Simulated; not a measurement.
# Sc4Ga3SiMg2, PBE: a self-consistent calculation at fixed positions

Program: an electronic-structure code (development build), plane waves with its own PAW datasets. The cell is a crystal's, with a point defect. It was generated, and needn't be a real material.

## Input

Lengths are in Å, energies in eV and positions fractional. Keys for the starting density, mixing and convergence are left out.

```yaml
crystal:
  lattice:
    - [7.237621, 0.000999, 0.000233]
    - [0.000999, 7.239382, -0.003065]
    - [0.000127, -0.001677, 3.962388]
  atoms:
    - { symbol: Sc, position: [0.178976, 0.708468, 0.495558] }
    - { symbol: Sc, position: [0.341497, 0.166384, 0.466488] }
    - { symbol: Sc, position: [0.848616, 0.308392, 0.475289] }
    - { symbol: Sc, position: [0.700849, 0.851458, 0.561196] }
    - { symbol: Ga, position: [0.399684, 0.851323, 0.95178] }
    - { symbol: Si, position: [0.136431, 0.432216, 0.011483] }
    - { symbol: Ga, position: [0.615744, 0.083481, 0.007625] }
    - { symbol: Ga, position: [0.90199, 0.637418, 0.024094] }
    - { symbol: Mg, position: [0.98012, 0.979268, 0.047027] }
    - { symbol: Mg, position: [0.511591, 0.483349, 0.027935] }
kpoints:
  mp_grid: { grid: [3, 3, 5], shift: [0.0, 0.0, 0.0] }
magnetization:
  spin_polarized: false
scf:
  occupations: { method: fermi_dirac }
  lower_state_search: "off"
hamiltonian:
  pseudopotentials: { kind: paw }
  xc: pbe
basis:
  ecutwfc: 420
```

## Result

- Free energy: -24379.1729 eV per cell, -2437.9173 eV per atom (its zero depends on the PAW datasets)
- Energy extrapolated to zero smearing: -24379.0755 eV per cell
- Valence electrons: 107
- k-points at the start of the run: 23
- Spin: not polarised

Electrons near each atom are the smooth valence density's integral over a sphere (radii in Å: Sc 1.40, Ga 1.40, Si 1.40, Mg 1.40). The spheres may overlap, only waves up to 11 Å⁻¹ are summed, and the values aren't ionic charges.

| Atom | Electrons |
|---|---|
| Sc 1 | 9.56 |
| Sc 2 | 9.39 |
| Sc 3 | 9.35 |
| Sc 4 | 9.61 |
| Ga 5 | 12.31 |
| Si 6 | 3.36 |
| Ga 7 | 12.41 |
| Ga 8 | 12.35 |
| Mg 9 | 9.09 |
| Mg 10 | 8.90 |

Long-wave Fourier components of the smooth valence density, as its integral over the cell times exp(-iG·r), in electrons:

| h k l | d, Å | Re | Im |
|---|---|---|---|
| 0 1 0 | 7.239 | 11.5 | 11.5 |
| 1 0 0 | 7.238 | -5.22 | 7.51 |
| 1 1 0 | 5.119 | -5.62 | 7.52 |
| 1 -1 0 | 5.118 | -14.6 | -4.70 |
| 0 0 1 | 3.962 | 18.0 | -2.93 |
| 0 2 0 | 3.620 | -0.81 | -2.23 |
| 2 0 0 | 3.619 | 6.58 | 11.7 |
| 0 1 -1 | 3.477 | 8.72 | 7.02 |
| 1 0 1 | 3.476 | -7.45 | 2.19 |
| 1 0 -1 | 3.475 | -7.63 | 12.0 |
| 0 1 1 | 3.475 | -2.64 | 12.7 |
| 1 2 0 | 3.238 | -5.89 | 1.37 |
| 2 1 0 | 3.237 | -2.60 | -4.38 |
| 1 -2 0 | 3.237 | -4.14 | 12.3 |

This state isn't known to be the ground state.
